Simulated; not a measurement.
# ZnBrF3, a composed functional: a self-consistent calculation at fixed positions

Program: an electronic-structure code (development build), plane waves with its own PAW datasets. The cell is a known structure type with other elements put in, at an estimated volume. It was generated, and needn't be a real material.

## Input

Lengths are in Å, energies in eV and positions fractional. Keys for the starting density, mixing and convergence are left out.

```yaml
crystal:
  lattice:
    - [4.109404, 0.0, 0.0]
    - [0.0, 4.109404, 0.0]
    - [0.0, 0.0, 4.109404]
  atoms:
    - { symbol: Zn, position: [0.5, 0.5, 0.5] }
    - { symbol: Br, position: [0.0, 0.0, 0.0] }
    - { symbol: F, position: [0.5, 0.5, 0.0] }
    - { symbol: F, position: [0.0, 0.5, 0.5] }
    - { symbol: F, position: [0.5, 0.0, 0.5] }
kpoints:
  mp_grid: { grid: [3, 3, 3], shift: [0, 0, 0] }
magnetization:
  spin_polarized: false
scf:
  occupations: { method: gaussian, width: 0.0576 }
hamiltonian:
  pseudopotentials: { kind: paw }
  xc: { exchange: pbe, correlation: pbe, exx: { coeff: 0.178 } }
basis:
  ecutwfc: 420
```

## Result

The hybrid ran on the mesh above. Its free energy and density were then corrected to a 5×5×5 mesh, by adding the change that a PBE run showed between the two meshes.

- Free energy: -8524.7196 eV per cell, -1704.9439 eV per atom (its zero depends on the PAW datasets)
- Valence electrons: 40
- k-points at the start of the run: 4
- Spin: not polarised

Electrons near each atom are the smooth valence density's integral over a sphere (radii in Å: Zn 1.40, Br 1.40, F 0.96). The spheres may overlap, only waves up to 11 Å⁻¹ are summed, and the values aren't ionic charges.

| Atom | Electrons |
|---|---|
| Zn 1 | 11.37 |
| Br 2 | 5.50 |
| F 3 | 6.66 |
| F 4 | 6.66 |
| F 5 | 6.66 |

Long-wave Fourier components of the smooth valence density, as its integral over the cell times exp(-iG·r), in electrons:

| h k l | d, Å | Re | Im |
|---|---|---|---|
| 0 0 1 | 4.109 | -11.6 | 0.00 |
| 0 1 0 | 4.109 | -11.6 | 0.00 |
| 1 0 0 | 4.109 | -11.6 | 0.00 |
| 0 1 1 | 2.906 | 5.35 | 0.00 |
| 0 1 -1 | 2.906 | 5.35 | 0.00 |
| 1 0 1 | 2.906 | 5.35 | 0.00 |
| 1 0 -1 | 2.906 | 5.35 | 0.00 |
| 1 1 0 | 2.906 | 5.35 | 0.00 |
| 1 -1 0 | 2.906 | 5.35 | 0.00 |
| 1 1 1 | 2.373 | 8.21 | 0.00 |
| 1 1 -1 | 2.373 | 8.21 | 0.00 |
| 1 -1 1 | 2.373 | 8.21 | 0.00 |
| 1 -1 -1 | 2.373 | 8.21 | 0.00 |
| 0 0 2 | 2.055 | 19.8 | 0.00 |

This state isn't known to be the ground state.
